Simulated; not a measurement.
# V2Y2O8, a composed functional: a self-consistent calculation at fixed positions

Program: an electronic-structure code (development build), plane waves with its own PAW datasets. The cell matches entry 1527821 of the Crystallography Open Database, at 0.999 times its volume per atom.

## Input

Lengths are in Å, energies in eV and positions fractional. Keys for the starting density, mixing and convergence are left out.

```yaml
crystal:
  lattice:
    - [-3.54879867, 3.54879867, 3.13393911]
    - [3.54879867, -3.54879867, 3.13393911]
    - [3.54879867, 3.54879867, -3.13393911]
  atoms:
    - { symbol: V, position: [0.5, 0.5, 0.0] }
    - { symbol: V, position: [0.25, 0.75, 0.5] }
    - { symbol: "Y", position: [0.0, 0.0, 0.0] }
    - { symbol: "Y", position: [0.75, 0.25, 0.5] }
    - { symbol: O, position: [0.54, 0.35, 0.19] }
    - { symbol: O, position: [0.1, 0.41, 0.31] }
    - { symbol: O, position: [0.16, 0.35, 0.81] }
    - { symbol: O, position: [0.1, 0.79, 0.69] }
    - { symbol: O, position: [0.21, 0.9, 0.31] }
    - { symbol: O, position: [0.65, 0.46, 0.81] }
    - { symbol: O, position: [0.59, 0.9, 0.69] }
    - { symbol: O, position: [0.65, 0.84, 0.19] }
kpoints:
  mp_grid: { grid: [4, 4, 4], shift: [0.5, 0.5, 0.5] }
magnetization:
  spin_polarized: false
scf:
  occupations: { method: cold, width: 0.2089 }
  lower_state_search: "off"
hamiltonian:
  pseudopotentials: { kind: paw }
  xc: { exchange: { slater: 0.77, pbe: 0.23 }, correlation: lyp }
basis:
  ecutwfc: 420
```

## Result

- Free energy: -17615.7923 eV per cell, -1467.9827 eV per atom (its zero depends on the PAW datasets)
- Energy extrapolated to zero smearing: -17615.7923 eV per cell
- Valence electrons: 96
- k-points at the start of the run: 11
- Spin: not polarised

Electrons near each atom are the smooth valence density's integral over a sphere (radii in Å: V 1.40, Y 1.40, O 0.95). The spheres may overlap, only waves up to 11 Å⁻¹ are summed, and the values aren't ionic charges.

| Atom | Electrons |
|---|---|
| V 1 | 15.92 |
| V 2 | 15.92 |
| Y 3 | 8.86 |
| Y 4 | 8.86 |
| O 5 | 5.76 |
| O 6 | 5.76 |
| O 7 | 5.76 |
| O 8 | 5.76 |
| O 9 | 5.76 |
| O 10 | 5.76 |
| O 11 | 5.76 |
| O 12 | 5.76 |

Long-wave Fourier components of the smooth valence density, as its integral over the cell times exp(-iG·r), in electrons:

| h k l | d, Å | Re | Im |
|---|---|---|---|
| 1 0 0 | 4.698 | -5.93 | -5.93 |
| 0 1 0 | 4.698 | -5.93 | 5.93 |
| 0 1 -1 | 4.698 | -5.93 | -5.93 |
| 1 0 -1 | 4.698 | -5.93 | 5.93 |
| 1 -1 1 | 3.549 | 35.7 | 0.00 |
| 1 -1 -1 | 3.549 | 35.7 | 0.00 |
| 0 1 1 | 2.832 | -8.77 | -8.77 |
| 0 1 -2 | 2.832 | -8.77 | 8.77 |
| 1 0 1 | 2.832 | -8.77 | 8.77 |
| 1 0 -2 | 2.832 | -8.77 | -8.77 |
| 1 -2 0 | 2.832 | -8.77 | 8.77 |
| 1 -2 1 | 2.832 | -8.77 | -8.77 |
| 2 -1 0 | 2.832 | -8.77 | 8.77 |
| 2 -1 -1 | 2.832 | -8.77 | -8.77 |

This state isn't known to be the ground state.
